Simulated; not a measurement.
# Tb2As4Cu2, PBE: a self-consistent calculation at fixed positions

Program: an electronic-structure code (development build), plane waves with its own PAW datasets. The cell matches entry 8100825 of the Crystallography Open Database, at 0.995 times its volume per atom.

## Input

Lengths are in Å, energies in eV and positions fractional. Keys for the starting density, mixing and convergence are left out.

```yaml
crystal:
  lattice:
    - [3.89436244, 0.0, 0.0]
    - [0.0, 3.89436244, 0.0]
    - [0.0, 0.0, 9.88415342]
  atoms:
    - { symbol: Tb, position: [0.25, 0.25, 0.23803], spin: 6.0 }
    - { symbol: Tb, position: [0.75, 0.75, 0.76197], spin: -6.0 }
    - { symbol: As, position: [0.75, 0.25, 0.0], spin: 0.0 }
    - { symbol: As, position: [0.25, 0.75, 0.0], spin: 0.0 }
    - { symbol: As, position: [0.75, 0.75, 0.34006], spin: 0.0 }
    - { symbol: As, position: [0.25, 0.25, 0.65994], spin: 0.0 }
    - { symbol: Cu, position: [0.75, 0.25, 0.5], spin: 1.0 }
    - { symbol: Cu, position: [0.25, 0.75, 0.5], spin: -1.0 }
kpoints:
  mp_grid: { grid: [5, 5, 2], shift: [0.5, 0.5, 0.5] }
magnetization:
  spin_polarized: true
scf:
  occupations: { method: fermi_dirac, width: 0.0173 }
hamiltonian:
  pseudopotentials: { kind: paw }
  xc: pbe
basis:
  ecutwfc: 420
```

## Result

- Free energy: -52568.7755 eV per cell, -6571.0969 eV per atom (its zero depends on the PAW datasets)
- Energy extrapolated to zero smearing: -52568.7722 eV per cell
- Valence electrons: 136
- k-points at the start of the run: 25 (the crystal's symmetry wasn't imposed)
- Spin: collinear
- Total spin moment of the cell: about 0.0 μB

Electrons near each atom are the smooth valence density's integral over a sphere (radii in Å: Tb 1.40, As 1.40, Cu 1.40). The spheres may overlap, only waves up to 11 Å⁻¹ are summed, and the values aren't ionic charges. The spin moments are the program's own, from other spheres that don't overlap.

| Atom | Electrons | Spin moment, μB |
|---|---|---|
| Tb 1 | 16.76 | 5.88 |
| Tb 2 | 16.76 | -5.88 |
| As 3 | 14.05 | 0.00 |
| As 4 | 14.05 | 0.00 |
| As 5 | 14.33 | 0.00 |
| As 6 | 14.33 | 0.00 |
| Cu 7 | 18.70 | 0.00 |
| Cu 8 | 18.70 | 0.00 |

Long-wave Fourier components of the smooth valence density, as its integral over the cell times exp(-iG·r), in electrons:

| h k l | d, Å | Re | Im |
|---|---|---|---|
| 0 0 1 | 9.884 | -20.9 | 0.00 |
| 0 0 2 | 4.942 | 18.4 | 0.00 |
| 0 1 1 | 3.623 | -7.10 | 0.00 |
| 0 1 -1 | 3.623 | 7.10 | 0.00 |
| 1 0 1 | 3.623 | -7.10 | 0.00 |
| 1 0 -1 | 3.623 | 7.10 | 0.00 |
| 0 0 3 | 3.295 | 6.57 | 0.00 |
| 0 1 2 | 3.059 | -22.0 | 0.00 |
| 0 1 -2 | 3.059 | 22.0 | 0.00 |
| 1 0 2 | 3.059 | -22.0 | 0.00 |
| 1 0 -2 | 3.059 | 22.0 | 0.00 |
| 1 1 0 | 2.754 | 6.56 | 0.00 |
| 1 -1 0 | 2.754 | -6.56 | 0.00 |
| 1 1 1 | 2.653 | -0.65 | 0.01 |

This state isn't known to be the ground state. An open f shell has many self-consistent states, and a run often ends in a higher one.
